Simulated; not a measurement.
# Pu2, r2SCAN +U: a self-consistent calculation at fixed positions

Program: an electronic-structure code (development build), plane waves with its own PAW datasets. The cell matches entry 9008548 of the Crystallography Open Database, at 1.040 times its volume per atom.

## Input

Lengths are in Å, energies in eV and positions fractional. Keys for the starting density, mixing and convergence are left out.

```yaml
crystal:
  lattice:
    - [-1.84262778, 1.84262778, 1.84262778]
    - [3.68525556, -3.68525556, 3.68525556]
    - [1.84262778, 1.84262778, -1.84262778]
  atoms:
    - { symbol: Pu, position: [0.0, 0.0, 0.0], spin: 5.0 }
    - { symbol: Pu, position: [0.0, 0.5, 0.0], spin: -5.0 }
kpoints:
  mp_grid: { grid: [7, 4, 7], shift: [0.0, 0.0, 0.0] }
magnetization:
  spin_polarized: true
scf:
  occupations: { method: tetrahedron }
hamiltonian:
  pseudopotentials: { kind: paw }
  xc: r2scan
  hubbard:
    projectors: all-electron-ortho-atomic
    sites: [{ species: Pu, l: f, u_eff: 6.81 }]
basis:
  ecutwfc: 500
```

## Result

- Free energy: -30153.8336 eV per cell, -15076.9168 eV per atom (its zero depends on the PAW datasets)
- Valence electrons: 32
- k-points at the start of the run: 99 (the crystal's symmetry wasn't imposed)
- Spin: collinear
- Total spin moment of the cell: about 0.0 μB

Electrons near each atom are the smooth valence density's integral over a sphere (radii in Å: Pu 1.40). The spheres may overlap, only waves up to 11 Å⁻¹ are summed, and the values aren't ionic charges. The spin moments are the program's own, from other spheres that don't overlap.

| Atom | Electrons | Spin moment, μB |
|---|---|---|
| Pu 1 | 13.51 | 5.21 |
| Pu 2 | 13.51 | -5.21 |

Long-wave Fourier components of the smooth valence density, as the integral over the cell of the density times exp(-iG·r), in electrons:

| h k l | d, Å | Re | Im |
|---|---|---|---|
| 0 0 1 | 2.606 | 12.0 | 0.00 |
| 0 2 0 | 2.606 | 11.9 | 0.00 |
| 0 2 -1 | 2.606 | 12.0 | 0.00 |
| 1 0 0 | 2.606 | 12.0 | 0.00 |
| 1 0 -1 | 2.606 | 12.0 | 0.00 |
| 1 -2 0 | 2.606 | 12.0 | 0.00 |
| 1 2 -1 | 1.843 | 5.45 | 0.00 |
| 1 -2 1 | 1.843 | 5.51 | 0.00 |
| 1 -2 -1 | 1.843 | 5.31 | 0.00 |
| 0 2 1 | 1.504 | 2.30 | 0.00 |
| 0 2 -2 | 1.504 | 2.41 | 0.00 |
| 0 4 -1 | 1.504 | 2.28 | 0.00 |
| 1 0 1 | 1.504 | 2.21 | 0.00 |
| 1 0 -2 | 1.504 | 2.18 | 0.00 |

A later search on this cell and these settings reached a lower state, so the state above isn't the ground state. An open f shell has many self-consistent states, and a run often ends in a higher one.
